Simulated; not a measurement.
# Pb2Tl4Zr2Co8, PBEsol: a self-consistent calculation at fixed positions

Program: an electronic-structure code (development build), plane waves with its own PAW datasets. The cell is a known structure type with other elements put in, at an estimated volume. It was generated, and needn't be a real material.

## Input

Lengths are in Å, energies in eV and positions fractional. Keys for the starting density, mixing and convergence are left out.

```yaml
crystal:
  lattice:
    - [0.0, 7.644626, 0.0]
    - [7.191849, -3.822313, 0.0]
    - [2.055291, 0.0, -5.937661]
  atoms:
    - { symbol: Pb, position: [0.62385, 0.0, 0.75] }
    - { symbol: Pb, position: [0.37615, 0.0, 0.25] }
    - { symbol: Tl, position: [0.62381, 0.4984, 0.76771] }
    - { symbol: Tl, position: [0.12541, 0.5016, 0.73229] }
    - { symbol: Tl, position: [0.37619, 0.5016, 0.23229] }
    - { symbol: Tl, position: [0.87459, 0.4984, 0.26771] }
    - { symbol: Zr, position: [0.1226, 0.0, 0.75] }
    - { symbol: Zr, position: [0.8774, 0.0, 0.25] }
    - { symbol: Co, position: [0.2008, 0.1932, 0.9984] }
    - { symbol: Co, position: [0.0076, 0.8068, 0.5016] }
    - { symbol: Co, position: [0.7992, 0.8068, 0.0016] }
    - { symbol: Co, position: [0.9924, 0.1932, 0.4984] }
    - { symbol: Co, position: [0.4457, 0.2132, 0.5359] }
    - { symbol: Co, position: [0.2325, 0.7868, 0.9641] }
    - { symbol: Co, position: [0.5543, 0.7868, 0.4641] }
    - { symbol: Co, position: [0.7675, 0.2132, 0.0359] }
kpoints:
  mp_grid: { grid: [3, 3, 3], shift: [0.0, 0.0, 0.0] }
magnetization:
  spin_polarized: false
scf:
  occupations: { method: fermi_dirac }
  lower_state_search: "off"
hamiltonian:
  pseudopotentials: { kind: paw }
  xc: pbesol
basis:
  ecutwfc: 420
```

## Result

- Free energy: -117681.0931 eV per cell, -7355.0683 eV per atom (its zero depends on the PAW datasets)
- Energy extrapolated to zero smearing: -117680.7260 eV per cell
- Valence electrons: 240
- k-points at the start of the run: 10
- Spin: not polarised

Electrons near each atom are the smooth valence density's integral over a sphere (radii in Å: Pb 1.40, Tl 1.40, Zr 1.40, Co 1.39). The spheres may overlap, only waves up to 11 Å⁻¹ are summed, and the values aren't ionic charges.

| Atom | Electrons |
|---|---|
| Pb 1 | 12.11 |
| Pb 2 | 12.11 |
| Tl 3 | 11.23 |
| Tl 4 | 11.23 |
| Tl 5 | 11.23 |
| Tl 6 | 11.23 |
| Zr 7 | 10.61 |
| Zr 8 | 10.61 |
| Co 9 | 16.58 |
| Co 10 | 16.58 |
| Co 11 | 16.58 |
| Co 12 | 16.58 |
| Co 13 | 16.49 |
| Co 14 | 16.49 |
| Co 15 | 16.49 |
| Co 16 | 16.49 |

Long-wave Fourier components of the smooth valence density, as its integral over the cell times exp(-iG·r), in electrons:

| h k l | d, Å | Re | Im |
|---|---|---|---|
| 0 1 0 | 6.796 | 36.6 | 0.00 |
| 1 0 0 | 6.663 | 12.3 | 0.00 |
| 1 -1 0 | 6.663 | 12.3 | 0.00 |
| 1 0 1 | 4.835 | 13.6 | 0.00 |
| 1 -1 -1 | 4.835 | -13.6 | 0.00 |
| 1 0 -1 | 4.117 | 0.16 | 0.00 |
| 1 -1 1 | 4.117 | -0.16 | 0.00 |
| 1 1 0 | 3.898 | -0.30 | 0.00 |
| 1 -2 0 | 3.898 | -0.30 | 0.00 |
| 2 -1 0 | 3.822 | -9.40 | 0.00 |
| 1 1 1 | 3.783 | 4.11 | 0.00 |
| 1 -2 -1 | 3.783 | -4.11 | 0.00 |
| 0 2 0 | 3.398 | -26.6 | 0.00 |
| 2 0 0 | 3.332 | 0.27 | 0.00 |

This state isn't known to be the ground state.
